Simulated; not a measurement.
# F6In, a composed functional: a self-consistent calculation at fixed positions

Program: an electronic-structure code (development build), plane waves with its own PAW datasets. The cell is a crystal's, with a point defect. It was generated, and needn't be a real material.

## Input

Lengths are in Å, energies in eV and positions fractional. Keys for the starting density, mixing and convergence are left out.

```yaml
crystal:
  lattice:
    - [1.419369, -4.431131, 0.000486]
    - [-0.00027, 2.442248, -3.96288]
    - [6.22498, 4.427211, -0.002382]
  atoms:
    - { symbol: F, position: [0.831152, 0.74343, 0.747914] }
    - { symbol: F, position: [0.230369, 0.333603, 0.736074] }
    - { symbol: F, position: [0.693324, 0.206911, 0.756169] }
    - { symbol: F, position: [0.192518, 0.263312, 0.256946] }
    - { symbol: F, position: [0.750942, 0.65608, 0.235366] }
    - { symbol: F, position: [0.332418, 0.836492, 0.259978] }
    - { symbol: In, position: [0.462999, 0.457512, 0.504521] }
kpoints:
  mp_grid: { grid: [5, 5, 3], shift: [0.0, 0.0, 0.0] }
magnetization:
  spin_polarized: false
scf:
  occupations: { method: fermi_dirac, width: 0.1263 }
  lower_state_search: "off"
hamiltonian:
  pseudopotentials: { kind: paw }
  xc: { exchange: r2scan, correlation: pbe }
basis:
  ecutwfc: 500
```

## Result

- Free energy: -10457.3452 eV per cell, -1493.9065 eV per atom (its zero depends on the PAW datasets)
- Energy extrapolated to zero smearing: -10457.0972 eV per cell
- Valence electrons: 55
- k-points at the start of the run: 38
- Spin: not polarised

Electrons near each atom are the smooth valence density's integral over a sphere (radii in Å: F 0.96, In 1.40). The spheres may overlap, only waves up to 11 Å⁻¹ are summed, and the values aren't ionic charges.

| Atom | Electrons |
|---|---|
| F 1 | 6.46 |
| F 2 | 6.53 |
| F 3 | 6.49 |
| F 4 | 6.53 |
| F 5 | 6.43 |
| F 6 | 6.47 |
| In 7 | 11.10 |

Long-wave Fourier components of the smooth valence density, as its integral over the cell times exp(-iG·r), in electrons:

| h k l | d, Å | Re | Im |
|---|---|---|---|
| 0 0 1 | 7.153 | -11.4 | 0.34 |
| 0 1 0 | 3.962 | -11.1 | -3.23 |
| 1 0 0 | 3.962 | -7.98 | -2.05 |
| 1 -1 -1 | 3.960 | -8.22 | -0.24 |
| 0 1 1 | 3.775 | 17.3 | 1.68 |
| 1 -1 0 | 3.774 | 16.9 | -1.22 |
| 1 0 -1 | 3.771 | 18.0 | 1.68 |
| 0 0 2 | 3.577 | -26.5 | -1.03 |
| 1 0 1 | 3.224 | -1.43 | 5.49 |
| 0 1 -1 | 3.223 | -0.98 | 3.70 |
| 1 -1 -2 | 3.221 | 0.46 | 3.49 |
| 1 -1 1 | 2.939 | -8.27 | -0.57 |
| 0 1 2 | 2.939 | -4.75 | 0.72 |
| 1 0 -2 | 2.936 | -8.59 | -1.63 |

This state isn't known to be the ground state.
